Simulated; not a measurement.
# Ge10Zn2Na4, a composed functional: a self-consistent calculation at fixed positions

Program: an electronic-structure code (development build), plane waves with its own PAW datasets. The cell is a slab in vacuum. It was generated, and needn't be a real material.

## Input

Lengths are in Å, energies in eV and positions fractional. Keys for the starting density, mixing and convergence are left out.

```yaml
crystal:
  lattice:
    - [6.322571, 0.0, 0.0]
    - [0.016668, 10.076559, 0.0]
    - [0.0, 0.0, 17.831279]
  atoms:
    - { symbol: Ge, position: [0.688761, 0.771682, 0.000983] }
    - { symbol: Ge, position: [0.315812, 0.262558, 0.004882] }
    - { symbol: Zn, position: [0.212047, 0.28691, 0.21465] }
    - { symbol: Zn, position: [0.805397, 0.77787, 0.228323] }
    - { symbol: Na, position: [0.335813, 0.943345, 0.154602] }
    - { symbol: Na, position: [0.679144, 0.439878, 0.154549] }
    - { symbol: Na, position: [0.810129, 0.143261, 0.089234] }
    - { symbol: Na, position: [0.220465, 0.616778, 0.069692] }
    - { symbol: Ge, position: [0.39906, 0.122909, 0.250116] }
    - { symbol: Ge, position: [0.655638, 0.61548, 0.255878] }
    - { symbol: Ge, position: [0.708867, 0.89031, 0.116116] }
    - { symbol: Ge, position: [0.29172, 0.374316, 0.093422] }
    - { symbol: Ge, position: [0.823111, 0.216528, 0.214955] }
    - { symbol: Ge, position: [0.169473, 0.715595, 0.207201] }
    - { symbol: Ge, position: [0.772876, 0.608699, 0.03546] }
    - { symbol: Ge, position: [0.228559, 0.057814, 0.034123] }
kpoints:
  mp_grid: { grid: [3, 2, 1], shift: [0.0, 0.0, 0.0] }
magnetization:
  spin_polarized: false
scf:
  occupations: { method: fermi_dirac, width: 0.0177 }
  lower_state_search: "off"
hamiltonian:
  pseudopotentials: { kind: paw }
  xc:
    exchange: { pbe: { weight: 1.0, kappa: 0.983, mu: 0.2353 } }
    correlation: lyp
basis:
  ecutwfc: 420
```

## Result

- Free energy: -55648.8377 eV per cell, -3478.0524 eV per atom (its zero depends on the PAW datasets)
- Energy extrapolated to zero smearing: -55648.8342 eV per cell
- Valence electrons: 200
- k-points at the start of the run: 4
- Spin: not polarised

Electrons near each atom are the smooth valence density's integral over a sphere (radii in Å: Ge 1.40, Zn 1.40, Na 1.40). The spheres may overlap, only waves up to 11 Å⁻¹ are summed, and the values aren't ionic charges.

| Atom | Electrons |
|---|---|
| Ge 1 | 13.68 |
| Ge 2 | 13.55 |
| Zn 3 | 11.51 |
| Zn 4 | 11.81 |
| Na 5 | 8.64 |
| Na 6 | 8.49 |
| Na 7 | 8.46 |
| Na 8 | 8.40 |
| Ge 9 | 12.84 |
| Ge 10 | 13.03 |
| Ge 11 | 12.92 |
| Ge 12 | 13.42 |
| Ge 13 | 12.71 |
| Ge 14 | 12.65 |
| Ge 15 | 13.55 |
| Ge 16 | 12.82 |

Long-wave Fourier components of the smooth valence density, as its integral over the cell times exp(-iG·r), in electrons:

| h k l | d, Å | Re | Im |
|---|---|---|---|
| 0 0 1 | 17.831 | 112 | -124 |
| 0 1 0 | 10.077 | 1.68 | 1.13 |
| 0 0 2 | 8.916 | -11.1 | -87.1 |
| 0 1 1 | 8.773 | 0.67 | -0.40 |
| 0 1 -1 | 8.773 | 2.03 | 1.86 |
| 0 1 2 | 6.677 | -3.01 | -0.34 |
| 0 1 -2 | 6.677 | 1.56 | 3.51 |
| 1 0 0 | 6.323 | -15.3 | 3.09 |
| 1 0 1 | 5.959 | -2.48 | 3.84 |
| 1 0 -1 | 5.959 | -13.1 | -10.4 |
| 0 0 3 | 5.944 | -5.76 | 3.17 |
| 1 1 0 | 5.360 | -46.9 | -4.00 |
| 1 -1 0 | 5.352 | 42.4 | -11.3 |
| 1 0 2 | 5.157 | -3.91 | -8.57 |

This state isn't known to be the ground state.
